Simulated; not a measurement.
# O2Eu2I2, PBE: a self-consistent calculation at fixed positions

Program: an electronic-structure code (development build), plane waves with its own PAW datasets. The cell is a known structure type with other elements put in, then strained and with its atoms displaced. It was generated, and needn't be a real material.

## Input

Lengths are in Å, energies in eV and positions fractional. Keys for the starting density, mixing and convergence are left out.

```yaml
crystal:
  lattice:
    - [4.197277, -0.029762, 0.056919]
    - [-0.029762, 4.124391, -0.001012]
    - [0.096118, -0.001708, 7.135101]
  atoms:
    - { symbol: O, position: [0.00246, 0.999246, 0.993878] }
    - { symbol: O, position: [0.516455, 0.480121, 0.012997] }
    - { symbol: Eu, position: [0.9899, 0.504197, 0.151368] }
    - { symbol: Eu, position: [0.521323, 0.003529, 0.856054] }
    - { symbol: I, position: [0.014292, 0.557875, 0.640015] }
    - { symbol: I, position: [0.470839, 0.939758, 0.374105] }
kpoints:
  mp_grid: { grid: [4, 5, 3], shift: [0.0, 0.0, 0.0] }
magnetization:
  spin_polarized: true
scf:
  occupations: { method: fermi_dirac }
hamiltonian:
  pseudopotentials: { kind: paw }
  xc: pbe
basis:
  ecutwfc: 420
```

## Result

- Free energy: -33701.0397 eV per cell, -5616.8399 eV per atom (its zero depends on the PAW datasets)
- Energy extrapolated to zero smearing: -33700.8883 eV per cell
- Valence electrons: 80
- k-points at the start of the run: 31
- Spin: collinear
- Total spin moment of the cell: about 12.1 μB

Electrons near each atom are the smooth valence density's integral over a sphere (radii in Å: O 0.95, Eu 1.40, I 1.40). The spheres may overlap, only waves up to 11 Å⁻¹ are summed, and the values aren't ionic charges. The spin moments are the program's own, from other spheres that don't overlap.

| Atom | Electrons | Spin moment, μB |
|---|---|---|
| O 1 | 5.68 | -0.16 |
| O 2 | 5.69 | -0.16 |
| Eu 3 | 14.84 | 6.07 |
| Eu 4 | 14.85 | 6.08 |
| I 5 | 15.20 | -0.15 |
| I 6 | 15.19 | -0.15 |

Long-wave Fourier components of the smooth valence density, as its integral over the cell times exp(-iG·r), in electrons:

| h k l | d, Å | Re | Im |
|---|---|---|---|
| 0 0 1 | 7.133 | 9.00 | 0.24 |
| 1 0 0 | 4.196 | 0.27 | -0.58 |
| 0 1 0 | 4.124 | -0.02 | 8.59 |
| 1 0 1 | 3.660 | -0.94 | 3.96 |
| 1 0 -1 | 3.575 | 1.59 | 3.89 |
| 0 1 -1 | 3.571 | -0.45 | -8.47 |
| 0 1 1 | 3.570 | 0.04 | -3.93 |
| 0 0 2 | 3.567 | 1.36 | 0.07 |
| 1 -1 0 | 2.962 | -29.5 | -1.66 |
| 1 1 0 | 2.920 | -27.0 | 0.23 |
| 1 -1 1 | 2.755 | 11.8 | -0.90 |
| 1 0 2 | 2.754 | -2.05 | -34.3 |
| 1 1 1 | 2.720 | 0.91 | 0.88 |
| 1 -1 -1 | 2.717 | 8.25 | -0.25 |

This state isn't known to be the ground state.
